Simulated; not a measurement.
# NiHGeSm, PBE +U: a self-consistent calculation at fixed positions

Program: an electronic-structure code (development build), plane waves with its own PAW datasets. The cell is a known structure type with other elements put in, at an estimated volume. It was generated, and needn't be a real material.

## Input

Lengths are in Å, energies in eV and positions fractional. Keys for the starting density, mixing and convergence are left out.

```yaml
crystal:
  lattice:
    - [2.01426508, 3.48880498, 0.0]
    - [-2.01426508, 3.48880498, 0.0]
    - [0.0, 0.0, 4.65800955]
  atoms:
    - { symbol: Ni, position: [0.6667, 0.6666, 0.5652], spin: 2.0 }
    - { symbol: H, position: [0.6667, 0.6666, 0.9293] }
    - { symbol: Ge, position: [0.3333, 0.3334, 0.4243] }
    - { symbol: Sm, position: [0.0, 0.0, 0.0], spin: -5.0 }
kpoints:
  mp_grid: { grid: [5, 5, 4], shift: [0.0, 0.0, 0.0] }
magnetization:
  spin_polarized: true
scf:
  occupations: { method: tetrahedron }
hamiltonian:
  pseudopotentials: { kind: paw }
  xc: pbe
  hubbard:
    projectors: all-electron-ortho-atomic
    sites:
      - { species: Ni, l: d, u_eff: 1.6 }
      - { species: Sm, l: f, u_eff: 6.12 }
basis:
  ecutwfc: 420
```

## Result

- Free energy: -18395.2228 eV per cell, -4598.8057 eV per atom (its zero depends on the PAW datasets)
- Valence electrons: 49
- k-points at the start of the run: 33
- Spin: collinear
- Total spin moment of the cell: about -6.1 μB

Electrons near each atom are the smooth valence density's integral over a sphere (radii in Å: Ni 1.38, H 0.66, Ge 1.40, Sm 1.40). The spheres may overlap, only waves up to 11 Å⁻¹ are summed, and the values aren't ionic charges. The spin moments are the program's own, from other spheres that don't overlap.

| Atom | Electrons | Spin moment, μB |
|---|---|---|
| Ni 1 | 17.76 | -0.07 |
| H 2 | 0.67 | 0.01 |
| Ge 3 | 13.01 | -0.01 |
| Sm 4 | 13.87 | -5.57 |

Long-wave Fourier components of the smooth valence density, as its integral over the cell times exp(-iG·r), in electrons:

| h k l | d, Å | Re | Im |
|---|---|---|---|
| 0 0 1 | 4.658 | -12.2 | 1.30 |
| 0 1 0 | 3.489 | -2.86 | 4.24 |
| 1 0 0 | 3.489 | -2.85 | 4.24 |
| 1 1 0 | 3.489 | -2.85 | -4.24 |
| 0 1 1 | 2.792 | 9.59 | -3.42 |
| 0 1 -1 | 2.792 | 26.5 | -2.15 |
| 1 0 1 | 2.792 | 9.58 | -3.42 |
| 1 0 -1 | 2.792 | 26.5 | -2.15 |
| 1 1 1 | 2.792 | 26.5 | 2.15 |
| 1 1 -1 | 2.792 | 9.58 | 3.42 |
| 0 0 2 | 2.329 | 19.7 | -1.48 |
| 1 2 0 | 2.014 | 23.6 | 0.00 |
| 1 -1 0 | 2.014 | 23.6 | 0.00 |
| 2 1 0 | 2.014 | 23.6 | 0.00 |

This state isn't known to be the ground state. An open f shell has many self-consistent states, and a run often ends in a higher one.
